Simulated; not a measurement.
# Ag2O4, Hartree-Fock: a self-consistent calculation at fixed positions

Program: an electronic-structure code (development build), plane waves with its own PAW datasets. The cell is a known structure type with other elements put in, at an estimated volume. It was generated, and needn't be a real material.

## Input

Lengths are in Å, energies in eV and positions fractional. Keys for the starting density, mixing and convergence are left out.

```yaml
crystal:
  lattice:
    - [4.791762, 0.0, 0.0]
    - [0.0, 4.791762, 0.0]
    - [0.0, 0.0, 3.359584]
  atoms:
    - { symbol: Ag, position: [0.0, 0.0, 0.0] }
    - { symbol: Ag, position: [0.5, 0.5, 0.5] }
    - { symbol: O, position: [0.3077, 0.3077, 0.0] }
    - { symbol: O, position: [0.1923, 0.8077, 0.5] }
    - { symbol: O, position: [0.6923, 0.6923, 0.0] }
    - { symbol: O, position: [0.8077, 0.1923, 0.5] }
kpoints:
  mp_grid: { grid: [2, 2, 3], shift: [0, 0, 0] }
magnetization:
  spin_polarized: false
scf:
  occupations: { method: fermi_dirac, width: 0.0511 }
hamiltonian:
  pseudopotentials: { kind: paw }
  xc: hf
basis:
  ecutwfc: 420
```

## Result

The hybrid ran on the mesh above. Its free energy and density were then corrected to a 4×4×5 mesh, by adding the change that a PBE run showed between the two meshes.

- Free energy: -17281.1749 eV per cell, -2880.1958 eV per atom (its zero depends on the PAW datasets)
- Valence electrons: 62
- k-points at the start of the run: 6
- Spin: not polarised

Electrons near each atom are the smooth valence density's integral over a sphere (radii in Å: Ag 1.40, O 0.95). The spheres may overlap, only waves up to 11 Å⁻¹ are summed, and the values aren't ionic charges.

| Atom | Electrons |
|---|---|
| Ag 1 | 18.14 |
| Ag 2 | 18.14 |
| O 3 | 5.53 |
| O 4 | 5.53 |
| O 5 | 5.53 |
| O 6 | 5.53 |

Long-wave Fourier components of the smooth valence density, as its integral over the cell times exp(-iG·r), in electrons:

| h k l | d, Å | Re | Im |
|---|---|---|---|
| 1 1 0 | 3.388 | 28.9 | 0.00 |
| 1 -1 0 | 3.388 | 28.9 | 0.00 |
| 0 1 1 | 2.751 | 17.4 | 0.00 |
| 0 1 -1 | 2.751 | 17.4 | 0.00 |
| 1 0 1 | 2.751 | 17.4 | 0.00 |
| 1 0 -1 | 2.751 | 17.4 | 0.00 |
| 0 2 0 | 2.396 | 9.64 | 0.00 |
| 2 0 0 | 2.396 | 9.64 | 0.00 |
| 1 1 1 | 2.386 | -12.8 | 0.00 |
| 1 1 -1 | 2.386 | -12.8 | 0.00 |
| 1 -1 1 | 2.386 | 12.8 | 0.00 |
| 1 -1 -1 | 2.386 | 12.8 | 0.00 |
| 1 2 0 | 2.143 | 8.12 | 0.00 |
| 1 -2 0 | 2.143 | -8.12 | 0.00 |

This state isn't known to be the ground state.
